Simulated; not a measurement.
# IFe, r2SCAN: a self-consistent calculation at fixed positions

Program: an electronic-structure code (development build), plane waves with its own PAW datasets. The cell is a known structure type with other elements put in, then strained and with its atoms displaced. It was generated, and needn't be a real material.

## Input

Lengths are in Å, energies in eV and positions fractional. Keys for the starting density, mixing and convergence are left out.

```yaml
crystal:
  lattice:
    - [0.026318, 2.870233, 2.899518]
    - [2.832644, 0.117055, 2.808781]
    - [2.896951, 2.843803, 0.052748]
  atoms:
    - { symbol: I, position: [0.529585, 0.505795, 0.485128] }
    - { symbol: Fe, position: [0.006296, 0.010506, 0.013304] }
kpoints:
  mp_grid: { grid: [6, 6, 6], shift: [0.5, 0.5, 0.5] }
magnetization:
  spin_polarized: false
scf:
  occupations: { method: cold, width: 0.024 }
  lower_state_search: "off"
hamiltonian:
  pseudopotentials: { kind: paw }
  xc: r2scan
basis:
  ecutwfc: 500
```

## Result

- Free energy: -12011.2234 eV per cell, -6005.6117 eV per atom (its zero depends on the PAW datasets)
- Energy extrapolated to zero smearing: -12011.2233 eV per cell
- Valence electrons: 33
- k-points at the start of the run: 108
- Spin: not polarised

Electrons near each atom are the smooth valence density's integral over a sphere (radii in Å: I 1.40, Fe 1.40). The spheres may overlap, only waves up to 11 Å⁻¹ are summed, and the values aren't ionic charges.

| Atom | Electrons |
|---|---|
| I 1 | 15.15 |
| Fe 2 | 15.31 |

Long-wave Fourier components of the smooth valence density, as its integral over the cell times exp(-iG·r), in electrons:

| h k l | d, Å | Re | Im |
|---|---|---|---|
| 1 1 1 | 3.338 | 1.03 | -0.88 |
| 1 0 0 | 3.297 | 1.37 | 1.56 |
| 0 0 1 | 3.255 | 1.23 | -2.03 |
| 0 1 0 | 3.157 | 1.28 | -0.40 |
| 0 1 1 | 2.850 | 20.6 | -1.13 |
| 1 1 0 | 2.825 | 20.3 | -3.25 |
| 1 0 1 | 2.795 | 20.3 | -2.22 |
| 2 1 1 | 2.040 | 14.8 | -4.02 |
| 1 1 2 | 2.029 | 14.9 | -2.57 |
| 1 0 -1 | 2.021 | 14.9 | -1.41 |
| 1 2 1 | 1.992 | 14.6 | -3.21 |
| 1 -1 0 | 1.964 | 14.6 | -0.71 |
| 0 1 -1 | 1.938 | 14.4 | -0.65 |
| 1 2 2 | 1.731 | 1.62 | -2.02 |

This state isn't known to be the ground state.
